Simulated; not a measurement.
# Ru2, r2SCAN0: a self-consistent calculation at fixed positions

Program: an electronic-structure code (development build), plane waves with its own PAW datasets. The cell is a known structure type with other elements put in, at an estimated volume. It was generated, and needn't be a real material.

## Input

Lengths are in Å, energies in eV and positions fractional. Keys for the starting density, mixing and convergence are left out.

```yaml
crystal:
  lattice:
    - [1.383511, 2.396309, 0.0]
    - [-1.383511, 2.396309, 0.0]
    - [0.0, 0.0, 4.369248]
  atoms:
    - { symbol: Ru, position: [0.33333, 0.33334, 0.25], spin: 2.0 }
    - { symbol: Ru, position: [0.66666, 0.66667, 0.75], spin: -2.0 }
kpoints:
  mp_grid: { grid: [7, 7, 4], shift: [0, 0, 0] }
magnetization:
  spin_polarized: true
scf:
  occupations: { method: cold, width: 0.0614 }
hamiltonian:
  pseudopotentials: { kind: paw }
  xc: r2scan0
basis:
  ecutwfc: 500
```

## Result

- Free energy: -11777.5108 eV per cell, -5888.7554 eV per atom (its zero depends on the PAW datasets)
- Energy extrapolated to zero smearing: -11777.5108 eV per cell
- Valence electrons: 32
- k-points at the start of the run: 24
- Spin: collinear
- Total spin moment of the cell: about 0.7 μB

Electrons near each atom are the smooth valence density's integral over a sphere (radii in Å: Ru 1.40). The spheres may overlap, only waves up to 11 Å⁻¹ are summed, and the values aren't ionic charges. The spin moments are the program's own, from other spheres that don't overlap.

| Atom | Electrons | Spin moment, μB |
|---|---|---|
| Ru 1 | 15.23 | 0.56 |
| Ru 2 | 15.23 | 0.12 |

Long-wave Fourier components of the smooth valence density, as its integral over the cell times exp(-iG·r), in electrons:

| h k l | d, Å | Re | Im |
|---|---|---|---|
| 0 1 0 | 2.396 | -7.46 | 0.00 |
| 1 0 0 | 2.396 | -7.46 | 0.00 |
| 1 1 0 | 2.396 | -7.46 | 0.00 |
| 0 0 2 | 2.185 | -13.1 | 0.00 |
| 0 1 1 | 2.101 | -10.7 | 0.00 |
| 0 1 -1 | 2.101 | 10.7 | 0.00 |
| 1 0 1 | 2.101 | -10.7 | 0.00 |
| 1 0 -1 | 2.101 | 10.7 | 0.00 |
| 1 1 1 | 2.101 | 10.7 | 0.00 |
| 1 1 -1 | 2.101 | -10.7 | 0.00 |
| 0 1 2 | 1.614 | 3.73 | 0.00 |
| 0 1 -2 | 1.614 | 3.73 | 0.00 |
| 1 0 2 | 1.614 | 3.73 | 0.00 |
| 1 0 -2 | 1.614 | 3.73 | 0.00 |

This state isn't known to be the ground state.
